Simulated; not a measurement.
# S8Ce4Pb2, a composed functional: a self-consistent calculation at fixed positions

Program: an electronic-structure code (development build), plane waves with its own PAW datasets. The cell is a known structure type with other elements put in, then strained and with its atoms displaced. It was generated, and needn't be a real material.

## Input

Lengths are in Å, energies in eV and positions fractional. Keys for the starting density, mixing and convergence are left out.

```yaml
crystal:
  lattice:
    - [-0.092662, 5.647871, 5.498485]
    - [5.639862, -0.051471, 5.457294]
    - [5.577139, 5.543957, 0.011252]
  atoms:
    - { symbol: S, position: [0.420608, 0.352759, 0.334977] }
    - { symbol: S, position: [0.40405, 0.851807, 0.883941] }
    - { symbol: S, position: [0.34863, 0.402951, 0.854666] }
    - { symbol: S, position: [0.858958, 0.40443, 0.840168] }
    - { symbol: S, position: [0.892018, 0.350842, 0.38354] }
    - { symbol: S, position: [0.920972, 0.880999, 0.828757] }
    - { symbol: S, position: [0.393949, 0.88841, 0.322967] }
    - { symbol: S, position: [0.896002, 0.847729, 0.352646] }
    - { symbol: Ce, position: [0.609423, 0.649587, 0.582389] }
    - { symbol: Ce, position: [0.102423, 0.659516, 0.630114] }
    - { symbol: Ce, position: [0.666025, 0.623416, 0.120572] }
    - { symbol: Ce, position: [0.625936, 0.098216, 0.627739] }
    - { symbol: Pb, position: [0.01095, 0.983133, 0.98825] }
    - { symbol: Pb, position: [0.27369, 0.263504, 0.242057] }
kpoints:
  mp_grid: { grid: [3, 3, 3], shift: [0.5, 0.0, 0.0] }
magnetization:
  spin_polarized: false
scf:
  occupations: { method: fermi_dirac, width: 0.014 }
  lower_state_search: "off"
hamiltonian:
  pseudopotentials: { kind: paw }
  xc:
    exchange: { pbe: { weight: 1.0, kappa: 1.127, mu: 0.1181 } }
    correlation: pbe
basis:
  ecutwfc: 420
```

## Result

- Free energy: -56408.1293 eV per cell, -4029.1521 eV per atom (its zero depends on the PAW datasets)
- Energy extrapolated to zero smearing: -56408.1170 eV per cell
- Valence electrons: 124
- k-points at the start of the run: 14
- Spin: not polarised

Electrons near each atom are the smooth valence density's integral over a sphere (radii in Å: S 1.32, Ce 1.40, Pb 1.40). The spheres may overlap, only waves up to 11 Å⁻¹ are summed, and the values aren't ionic charges.

| Atom | Electrons |
|---|---|
| S 1 | 5.65 |
| S 2 | 5.45 |
| S 3 | 5.42 |
| S 4 | 5.33 |
| S 5 | 5.40 |
| S 6 | 5.73 |
| S 7 | 5.49 |
| S 8 | 5.53 |
| Ce 9 | 9.40 |
| Ce 10 | 9.53 |
| Ce 11 | 9.40 |
| Ce 12 | 9.38 |
| Pb 13 | 12.34 |
| Pb 14 | 12.49 |

Long-wave Fourier components of the smooth valence density, as its integral over the cell times exp(-iG·r), in electrons:

| h k l | d, Å | Re | Im |
|---|---|---|---|
| 1 0 0 | 6.535 | -0.99 | 2.82 |
| 0 1 0 | 6.470 | 0.14 | 7.25 |
| 1 1 1 | 6.395 | -1.53 | 2.78 |
| 0 0 1 | 6.377 | -1.58 | 0.73 |
| 0 1 1 | 5.653 | -4.44 | 2.36 |
| 1 0 1 | 5.620 | 1.20 | 1.50 |
| 1 1 0 | 5.472 | -2.34 | 2.82 |
| 1 -1 0 | 4.042 | 18.7 | -4.69 |
| 1 0 -1 | 3.942 | 17.4 | -8.23 |
| 2 1 1 | 3.939 | 17.9 | -1.55 |
| 1 1 2 | 3.932 | 19.3 | -3.70 |
| 1 2 1 | 3.922 | 17.9 | -5.32 |
| 0 1 -1 | 3.902 | 18.5 | -2.12 |
| 1 -1 -1 | 3.431 | 17.8 | 14.2 |

This state isn't known to be the ground state.
